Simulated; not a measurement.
# CdBr, r2SCAN: a self-consistent calculation at fixed positions

Program: an electronic-structure code (development build), plane waves with its own PAW datasets. The cell is a known structure type with other elements put in, at an estimated volume. It was generated, and needn't be a real material.

## Input

Lengths are in Å, energies in eV and positions fractional. Keys for the starting density, mixing and convergence are left out.

```yaml
crystal:
  lattice:
    - [0.0, 3.097258, 3.097258]
    - [3.097258, 0.0, 3.097258]
    - [3.097258, 3.097258, 0.0]
  atoms:
    - { symbol: Cd, position: [0.0, 0.0, 0.0] }
    - { symbol: Br, position: [0.5, 0.5, 0.5] }
kpoints:
  mp_grid: { grid: [5, 5, 5], shift: [0.0, 0.0, 0.0] }
magnetization:
  spin_polarized: false
scf:
  occupations: { method: fermi_dirac, width: 0.0201 }
  lower_state_search: "off"
hamiltonian:
  pseudopotentials: { kind: paw }
  xc: r2scan
basis:
  ecutwfc: 500
```

## Result

- Free energy: -11061.7523 eV per cell, -5530.8761 eV per atom (its zero depends on the PAW datasets)
- Energy extrapolated to zero smearing: -11061.7481 eV per cell
- Valence electrons: 27
- k-points at the start of the run: 10
- Spin: not polarised

Electrons near each atom are the smooth valence density's integral over a sphere (radii in Å: Cd 1.40, Br 1.40). The spheres may overlap, only waves up to 11 Å⁻¹ are summed, and the values aren't ionic charges.

| Atom | Electrons |
|---|---|
| Cd 1 | 18.53 |
| Br 2 | 6.03 |

Long-wave Fourier components of the smooth valence density, as its integral over the cell times exp(-iG·r), in electrons:

| h k l | d, Å | Re | Im |
|---|---|---|---|
| 0 0 1 | 3.576 | 11.1 | 0.00 |
| 0 1 0 | 3.576 | 11.1 | 0.00 |
| 1 0 0 | 3.576 | 11.1 | 0.00 |
| 1 1 1 | 3.576 | 11.1 | 0.00 |
| 0 1 1 | 3.097 | 16.8 | 0.00 |
| 1 0 1 | 3.097 | 16.8 | 0.00 |
| 1 1 0 | 3.097 | 16.8 | 0.00 |
| 0 1 -1 | 2.190 | 11.5 | 0.00 |
| 1 0 -1 | 2.190 | 11.5 | 0.00 |
| 1 1 2 | 2.190 | 11.5 | 0.00 |
| 1 2 1 | 2.190 | 11.5 | 0.00 |
| 1 -1 0 | 2.190 | 11.5 | 0.00 |
| 2 1 1 | 2.190 | 11.5 | 0.00 |
| 0 1 2 | 1.868 | 8.05 | 0.00 |

This state isn't known to be the ground state.
